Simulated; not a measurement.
# O8TaRb3, PBE: a self-consistent calculation at fixed positions

Program: an electronic-structure code (development build), plane waves with its own PAW datasets. The cell is strained, with displaced atoms. It was generated, and needn't be a real material.

## Input

Lengths are in Å, energies in eV and positions fractional. Keys for the starting density, mixing and convergence are left out.

```yaml
crystal:
  lattice:
    - [-3.586323, 3.668176, 4.122906]
    - [3.703668, -3.534108, 4.108276]
    - [3.58747, 3.535255, -4.005618]
  atoms:
    - { symbol: O, position: [0.320329, 0.336043, 0.263131] }
    - { symbol: O, position: [0.662951, 0.951844, 0.978777] }
    - { symbol: O, position: [0.06738, 0.089678, 0.71491] }
    - { symbol: O, position: [0.917407, 0.6164, 0.958865] }
    - { symbol: Ta, position: [0.009771, 0.984553, 0.030337] }
    - { symbol: Rb, position: [0.518339, 0.512164, 0.008335] }
    - { symbol: O, position: [0.267751, 0.267282, 0.448277] }
    - { symbol: O, position: [0.724622, 0.153779, 0.013392] }
    - { symbol: O, position: [0.849791, 0.862417, 0.609724] }
    - { symbol: O, position: [0.165225, 0.74599, 0.007099] }
    - { symbol: Rb, position: [0.734225, 0.227694, 0.473631] }
    - { symbol: Rb, position: [0.235266, 0.747232, 0.514507] }
kpoints:
  mp_grid: { grid: [3, 3, 4], shift: [0.5, 0.5, 0.0] }
magnetization:
  spin_polarized: false
scf:
  occupations: { method: fermi_dirac }
  lower_state_search: "off"
hamiltonian:
  pseudopotentials: { kind: paw }
  xc: pbe
basis:
  ecutwfc: 420
```

## Result

- Free energy: -24267.0405 eV per cell, -2022.2534 eV per atom (its zero depends on the PAW datasets)
- Energy extrapolated to zero smearing: -24267.0399 eV per cell
- Valence electrons: 88
- k-points at the start of the run: 19
- Spin: not polarised

Electrons near each atom are the smooth valence density's integral over a sphere (radii in Å: O 0.95, Ta 1.40, Rb 1.40). The spheres may overlap, only waves up to 11 Å⁻¹ are summed, and the values aren't ionic charges.

| Atom | Electrons |
|---|---|
| O 1 | 5.57 |
| O 2 | 6.20 |
| O 3 | 5.56 |
| O 4 | 5.60 |
| Ta 5 | 11.10 |
| Rb 6 | 7.47 |
| O 7 | 5.55 |
| O 8 | 6.18 |
| O 9 | 5.59 |
| O 10 | 5.63 |
| Rb 11 | 7.50 |
| Rb 12 | 7.48 |

Long-wave Fourier components of the smooth valence density, as the integral over the cell of the density times exp(-iG·r), in electrons:

| h k l | d, Å | Re | Im |
|---|---|---|---|
| 0 1 0 | 5.534 | 12.9 | -1.24 |
| 1 0 0 | 5.508 | 12.4 | 0.04 |
| 1 0 -1 | 5.380 | 10.7 | 1.86 |
| 0 1 -1 | 5.332 | 12.3 | 2.81 |
| 1 -1 0 | 5.123 | 12.1 | -0.48 |
| 0 0 1 | 5.122 | 13.4 | 0.43 |
| 1 1 -1 | 4.113 | 1.84 | 1.63 |
| 1 -1 -1 | 3.644 | 1.75 | -1.90 |
| 1 -1 1 | 3.600 | 1.69 | -1.58 |
| 1 1 0 | 3.276 | 14.3 | 15.9 |
| 2 0 -1 | 3.212 | 15.1 | -15.4 |
| 0 2 -1 | 3.202 | 16.3 | -12.6 |
| 1 1 -2 | 3.141 | 14.6 | 20.5 |
| 0 1 1 | 3.066 | -4.47 | 14.6 |

This state isn't known to be the ground state.
